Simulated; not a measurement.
# Si2O6Na4, a composed functional: a self-consistent calculation at fixed positions

Program: an electronic-structure code (development build), plane waves with its own PAW datasets. The cell is a slab in vacuum. It was generated, and needn't be a real material.

## Input

Lengths are in Å, energies in eV and positions fractional. Keys for the starting density, mixing and convergence are left out.

```yaml
crystal:
  lattice:
    - [4.782985, 0.0, 0.0]
    - [0.1583, -6.116858, 0.0]
    - [0.0, 0.0, 13.114311]
  atoms:
    - { symbol: Si, position: [0.461749, 0.743932, 0.179004] }
    - { symbol: Si, position: [0.911263, 0.937408, 0.05806] }
    - { symbol: O, position: [0.537203, 0.852011, 0.290755] }
    - { symbol: O, position: [0.022993, 0.229271, 0.365781] }
    - { symbol: O, position: [0.540602, 0.463657, 0.184506] }
    - { symbol: O, position: [0.023846, 0.197336, 0.055398] }
    - { symbol: Na, position: [0.037767, 0.888895, 0.323611] }
    - { symbol: Na, position: [0.560176, 0.218652, 0.317177] }
    - { symbol: Na, position: [0.034763, 0.404855, 0.19743] }
    - { symbol: Na, position: [0.508255, 0.260259, 0.053936] }
    - { symbol: O, position: [0.111874, 0.798206, 0.142889] }
    - { symbol: O, position: [0.616706, 0.866557, 0.090518] }
kpoints:
  mp_grid: { grid: [4, 3, 1], shift: [0.5, 0.5, 0.0] }
magnetization:
  spin_polarized: false
scf:
  occupations: { method: gaussian, width: 0.1604 }
  lower_state_search: "off"
hamiltonian:
  pseudopotentials: { kind: paw }
  xc: { exchange: { rpbe: 0.25, pbe: 0.75 }, correlation: vwn5 }
basis:
  ecutwfc: 420
```

## Result

- Free energy: -10758.8006 eV per cell, -896.5667 eV per atom (its zero depends on the PAW datasets)
- Energy extrapolated to zero smearing: -10758.7126 eV per cell
- Valence electrons: 80
- k-points at the start of the run: 6
- Spin: not polarised

Electrons near each atom are the smooth valence density's integral over a sphere (radii in Å: Si 1.40, O 0.95, Na 1.40). The spheres may overlap, only waves up to 11 Å⁻¹ are summed, and the values aren't ionic charges.

| Atom | Electrons |
|---|---|
| Si 1 | 6.44 |
| Si 2 | 5.97 |
| O 3 | 5.77 |
| O 4 | 5.44 |
| O 5 | 5.76 |
| O 6 | 5.71 |
| Na 7 | 8.39 |
| Na 8 | 8.38 |
| Na 9 | 8.39 |
| Na 10 | 8.43 |
| O 11 | 5.89 |
| O 12 | 6.09 |

Long-wave Fourier components of the smooth valence density, as its integral over the cell times exp(-iG·r), in electrons:

| h k l | d, Å | Re | Im |
|---|---|---|---|
| 0 0 1 | 13.114 | 19.6 | -57.3 |
| 0 0 2 | 6.557 | -14.2 | -11.7 |
| 0 1 0 | 6.117 | 8.89 | -9.98 |
| 0 1 1 | 5.543 | -4.79 | -5.95 |
| 0 1 -1 | 5.543 | 1.81 | 1.82 |
| 1 0 0 | 4.781 | 0.34 | 1.58 |
| 1 0 1 | 4.492 | -4.01 | 0.77 |
| 1 0 -1 | 4.492 | -4.72 | 1.45 |
| 0 1 2 | 4.473 | 8.71 | 2.11 |
| 0 1 -2 | 4.473 | 0.74 | -16.1 |
| 0 0 3 | 4.371 | 11.6 | -9.60 |
| 1 0 2 | 3.863 | -0.73 | 5.14 |
| 1 0 -2 | 3.863 | 0.48 | -2.46 |
| 1 1 0 | 3.815 | 4.51 | 2.84 |

This state isn't known to be the ground state.
